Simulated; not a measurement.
# Bi2Na5K, PBE: a self-consistent calculation at fixed positions

Program: an electronic-structure code (development build), plane waves with its own PAW datasets. The cell is a crystal's, with a point defect. It was generated, and needn't be a real material.

## Input

Lengths are in Å, energies in eV and positions fractional. Keys for the starting density, mixing and convergence are left out.

```yaml
crystal:
  lattice:
    - [5.615352, -0.043698, 0.026751]
    - [-2.84552, 4.859887, -0.039011]
    - [0.047409, -0.052459, 9.87021]
  atoms:
    - { symbol: Bi, position: [0.373086, 0.630121, 0.239789] }
    - { symbol: Bi, position: [0.58439, 0.26518, 0.747537] }
    - { symbol: Na, position: [0.983185, 0.966573, 0.231619] }
    - { symbol: K, position: [0.971444, 0.923655, 0.760559] }
    - { symbol: Na, position: [0.352163, 0.732611, 0.564181] }
    - { symbol: Na, position: [0.60822, 0.323685, 0.074657] }
    - { symbol: Na, position: [0.378617, 0.698477, 0.944573] }
    - { symbol: Na, position: [0.621432, 0.322408, 0.417554] }
kpoints:
  mp_grid: { grid: [4, 4, 2], shift: [0.0, 0.0, 0.5] }
magnetization:
  spin_polarized: false
scf:
  occupations: { method: fermi_dirac, width: 0.0112 }
  lower_state_search: "off"
hamiltonian:
  pseudopotentials: { kind: paw }
  xc: pbe
basis:
  ecutwfc: 420
```

## Result

- Free energy: -33764.9066 eV per cell, -4220.6133 eV per atom (its zero depends on the PAW datasets)
- Energy extrapolated to zero smearing: -33764.9066 eV per cell
- Valence electrons: 84
- k-points at the start of the run: 16
- Spin: not polarised

Electrons near each atom are the smooth valence density's integral over a sphere (radii in Å: Bi 1.40, Na 1.40, K 1.40). The spheres may overlap, only waves up to 11 Å⁻¹ are summed, and the values aren't ionic charges.

| Atom | Electrons |
|---|---|
| Bi 1 | 12.94 |
| Bi 2 | 12.96 |
| Na 3 | 8.28 |
| K 4 | 7.93 |
| Na 5 | 8.24 |
| Na 6 | 8.26 |
| Na 7 | 8.27 |
| Na 8 | 8.22 |

Long-wave Fourier components of the smooth valence density, as its integral over the cell times exp(-iG·r), in electrons:

| h k l | d, Å | Re | Im |
|---|---|---|---|
| 0 0 1 | 9.870 | 2.61 | -1.96 |
| 0 0 2 | 4.935 | -18.2 | -2.95 |
| 1 -1 0 | 4.889 | -4.17 | -4.34 |
| 0 1 0 | 4.837 | -5.63 | 2.75 |
| 1 0 0 | 4.824 | -25.6 | -1.74 |
| 1 -1 1 | 4.405 | 14.8 | -4.80 |
| 0 1 -1 | 4.362 | -6.59 | -6.15 |
| 1 -1 -1 | 4.358 | -6.91 | 8.76 |
| 1 0 1 | 4.339 | -5.36 | -1.17 |
| 1 0 -1 | 4.329 | 4.28 | 1.06 |
| 0 1 1 | 4.326 | 4.80 | 7.62 |
| 1 -1 2 | 3.497 | -15.2 | 2.83 |
| 0 1 -2 | 3.473 | -12.0 | 2.49 |
| 1 0 2 | 3.454 | -13.0 | -2.37 |

This state isn't known to be the ground state.
